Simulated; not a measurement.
# HoSe2Na, PBE: a self-consistent calculation at fixed positions

Program: an electronic-structure code (development build), plane waves with its own PAW datasets. The cell is a known structure type with other elements put in, then strained and with its atoms displaced. It was generated, and needn't be a real material.

## Input

Lengths are in Å, energies in eV and positions fractional. Keys for the starting density, mixing and convergence are left out.

```yaml
crystal:
  lattice:
    - [1.969263, 3.401234, -0.007378]
    - [-2.029273, 3.435881, -0.026014]
    - [0.051166, -2.311273, 6.699834]
  atoms:
    - { symbol: Ho, position: [0.027683, 0.994882, 0.979306] }
    - { symbol: Se, position: [0.239898, 0.288434, 0.791908] }
    - { symbol: Se, position: [0.749265, 0.745348, 0.243109] }
    - { symbol: Na, position: [0.506935, 0.509801, 0.461562] }
kpoints:
  mp_grid: { grid: [5, 5, 3], shift: [0.0, 0.5, 0.5] }
magnetization:
  spin_polarized: false
scf:
  occupations: { method: fermi_dirac }
  lower_state_search: "off"
hamiltonian:
  pseudopotentials: { kind: paw }
  xc: pbe
basis:
  ecutwfc: 420
```

## Result

- Free energy: -23746.8737 eV per cell, -5936.7184 eV per atom (its zero depends on the PAW datasets)
- Energy extrapolated to zero smearing: -23746.5500 eV per cell
- Valence electrons: 62
- k-points at the start of the run: 38
- Spin: not polarised

Electrons near each atom are the smooth valence density's integral over a sphere (radii in Å: Ho 1.40, Se 1.40, Na 1.40). The spheres may overlap, only waves up to 11 Å⁻¹ are summed, and the values aren't ionic charges.

| Atom | Electrons |
|---|---|
| Ho 1 | 19.12 |
| Se 2 | 15.29 |
| Se 3 | 15.13 |
| Na 4 | 8.38 |

Long-wave Fourier components of the smooth valence density, as its integral over the cell times exp(-iG·r), in electrons:

| h k l | d, Å | Re | Im |
|---|---|---|---|
| 0 0 1 | 6.688 | 15.1 | -0.07 |
| 0 1 0 | 3.419 | 4.51 | 1.24 |
| 1 0 0 | 3.378 | 8.12 | -2.23 |
| 1 1 -1 | 3.375 | 6.38 | -1.60 |
| 0 0 2 | 3.344 | -1.59 | 11.9 |
| 0 1 -1 | 3.299 | -2.32 | -3.57 |
| 1 0 -1 | 3.239 | -2.19 | -9.48 |
| 1 1 0 | 3.226 | -1.86 | -1.09 |
| 0 1 1 | 2.841 | 39.0 | -1.08 |
| 1 1 -2 | 2.837 | 37.8 | -5.63 |
| 1 0 1 | 2.833 | 40.2 | -0.88 |
| 0 1 -2 | 2.645 | 3.24 | 0.09 |
| 1 0 -2 | 2.601 | -0.66 | -3.65 |
| 1 1 1 | 2.590 | 0.98 | -0.09 |

This state isn't known to be the ground state.
